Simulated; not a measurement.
# Sm4Rh4, PBE: a self-consistent calculation at fixed positions

Program: an electronic-structure code (development build), plane waves with its own PAW datasets. The cell is strained, with displaced atoms. It was generated, and needn't be a real material.

## Input

Lengths are in Å, energies in eV and positions fractional. Keys for the starting density, mixing and convergence are left out.

```yaml
crystal:
  lattice:
    - [3.536598, 3.517212, -3.530827]
    - [-3.528834, 3.513741, 3.53512]
    - [3.500452, 0.006028, 3.50071]
  atoms:
    - { symbol: Sm, position: [0.265163, 0.237627, 0.466654] }
    - { symbol: Sm, position: [0.758592, 0.765657, 0.485881] }
    - { symbol: Sm, position: [0.502871, 0.985648, 0.99429] }
    - { symbol: Sm, position: [0.995958, 0.488433, 0.991785] }
    - { symbol: Rh, position: [0.999799, 0.041275, 0.984032] }
    - { symbol: Rh, position: [0.477059, 0.481681, 0.0162] }
    - { symbol: Rh, position: [0.729104, 0.267267, 0.490649] }
    - { symbol: Rh, position: [0.2645, 0.734846, 0.517175] }
kpoints:
  mp_grid: { grid: [3, 3, 4], shift: [0.5, 0.5, 0.0] }
magnetization:
  spin_polarized: false
scf:
  occupations: { method: fermi_dirac }
  lower_state_search: "off"
hamiltonian:
  pseudopotentials: { kind: paw }
  xc: pbe
basis:
  ecutwfc: 420
```

## Result

- Free energy: -58576.8318 eV per cell, -7322.1040 eV per atom (its zero depends on the PAW datasets)
- Energy extrapolated to zero smearing: -58575.4016 eV per cell
- Valence electrons: 132
- k-points at the start of the run: 19
- Spin: not polarised

Electrons near each atom are the smooth valence density's integral over a sphere (radii in Å: Sm 1.40, Rh 1.40). The spheres may overlap, only waves up to 11 Å⁻¹ are summed, and the values aren't ionic charges.

| Atom | Electrons |
|---|---|
| Sm 1 | 13.85 |
| Sm 2 | 13.76 |
| Sm 3 | 13.79 |
| Sm 4 | 13.80 |
| Rh 5 | 16.19 |
| Rh 6 | 16.15 |
| Rh 7 | 16.16 |
| Rh 8 | 16.14 |

Long-wave Fourier components of the smooth valence density, as its integral over the cell times exp(-iG·r), in electrons:

| h k l | d, Å | Re | Im |
|---|---|---|---|
| 1 0 0 | 5.752 | -3.72 | -1.60 |
| 0 1 0 | 5.748 | -1.14 | -5.34 |
| 1 -1 0 | 4.996 | 0.05 | 3.71 |
| 0 0 1 | 4.951 | 0.25 | -1.92 |
| 1 0 1 | 3.756 | 4.00 | 1.32 |
| 0 1 1 | 3.755 | -2.77 | -2.58 |
| 1 0 -1 | 3.749 | 2.72 | -4.34 |
| 0 1 -1 | 3.747 | 3.56 | -6.62 |
| 1 -1 -1 | 3.517 | 8.94 | 11.4 |
| 1 -1 1 | 3.517 | 6.80 | 2.45 |
| 1 1 0 | 3.515 | 7.94 | 0.33 |
| 2 -1 0 | 3.011 | 4.35 | 0.68 |
| 1 -2 0 | 3.009 | 8.77 | 6.98 |
| 2 0 0 | 2.876 | 0.29 | 4.74 |

This state isn't known to be the ground state.
